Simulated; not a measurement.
# Cs3AlOF5, a composed functional: a self-consistent calculation at fixed positions

Program: an electronic-structure code (development build), plane waves with its own PAW datasets. The cell is a crystal's, with a point defect. It was generated, and needn't be a real material.

## Input

Lengths are in Å, energies in eV and positions fractional. Keys for the starting density, mixing and convergence are left out.

```yaml
crystal:
  lattice:
    - [-0.073384, 4.656128, 4.538691]
    - [4.389844, 0.006012, 4.459295]
    - [4.376548, 4.563436, 0.019308]
  atoms:
    - { symbol: Cs, position: [0.745796, 0.765975, 0.738393] }
    - { symbol: Cs, position: [0.265717, 0.237185, 0.247308] }
    - { symbol: Cs, position: [0.0056, 0.000418, 0.991464] }
    - { symbol: Al, position: [0.511538, 0.508597, 0.491723] }
    - { symbol: O, position: [0.30878, 0.693806, 0.687074] }
    - { symbol: F, position: [0.70673, 0.300408, 0.698158] }
    - { symbol: F, position: [0.696518, 0.306723, 0.319701] }
    - { symbol: F, position: [0.30837, 0.689253, 0.312776] }
    - { symbol: F, position: [0.698498, 0.694969, 0.30903] }
    - { symbol: F, position: [0.31466, 0.299505, 0.687669] }
kpoints:
  mp_grid: { grid: [4, 4, 4], shift: [0.0, 0.0, 0.5] }
magnetization:
  spin_polarized: false
scf:
  occupations: { method: gaussian, width: 0.0258 }
  lower_state_search: "off"
hamiltonian:
  pseudopotentials: { kind: paw }
  xc: { exchange: b88, correlation: pbe }
total_charge: 1
basis:
  ecutwfc: 420
```

## Result

- Free energy: -22252.2155 eV per cell, -2225.2215 eV per atom (its zero depends on the PAW datasets)
- Energy extrapolated to zero smearing: -22252.2077 eV per cell
- Valence electrons: 70
- k-points at the start of the run: 32
- Spin: not polarised

Electrons near each atom are the smooth valence density's integral over a sphere (radii in Å: Cs 1.40, Al 1.40, O 0.95, F 0.96). The spheres may overlap, only waves up to 11 Å⁻¹ are summed, and the values aren't ionic charges.

| Atom | Electrons |
|---|---|
| Cs 1 | 6.68 |
| Cs 2 | 6.68 |
| Cs 3 | 6.73 |
| Al 4 | 6.25 |
| O 5 | 5.44 |
| F 6 | 6.69 |
| F 7 | 6.77 |
| F 8 | 6.70 |
| F 9 | 6.76 |
| F 10 | 6.68 |

Long-wave Fourier components of the smooth valence density, as its integral over the cell times exp(-iG·r), in electrons:

| h k l | d, Å | Re | Im |
|---|---|---|---|
| 1 0 0 | 5.294 | -9.16 | 1.45 |
| 1 1 1 | 5.179 | -8.69 | -0.33 |
| 0 1 0 | 5.172 | -7.30 | -1.21 |
| 0 0 1 | 5.153 | -10.2 | -0.57 |
| 1 0 1 | 4.605 | 10.5 | -0.12 |
| 1 1 0 | 4.488 | 10.6 | -0.05 |
| 0 1 1 | 4.419 | 13.2 | 1.20 |
| 2 1 1 | 3.249 | 3.43 | 0.28 |
| 1 -1 0 | 3.219 | 5.44 | -0.91 |
| 0 1 -1 | 3.180 | 3.66 | -0.99 |
| 1 0 -1 | 3.170 | 6.22 | -1.48 |
| 1 1 2 | 3.159 | 6.29 | 2.45 |
| 1 2 1 | 3.128 | 5.27 | 0.76 |
| 2 0 1 | 2.795 | 5.60 | 0.30 |

This state isn't known to be the ground state.
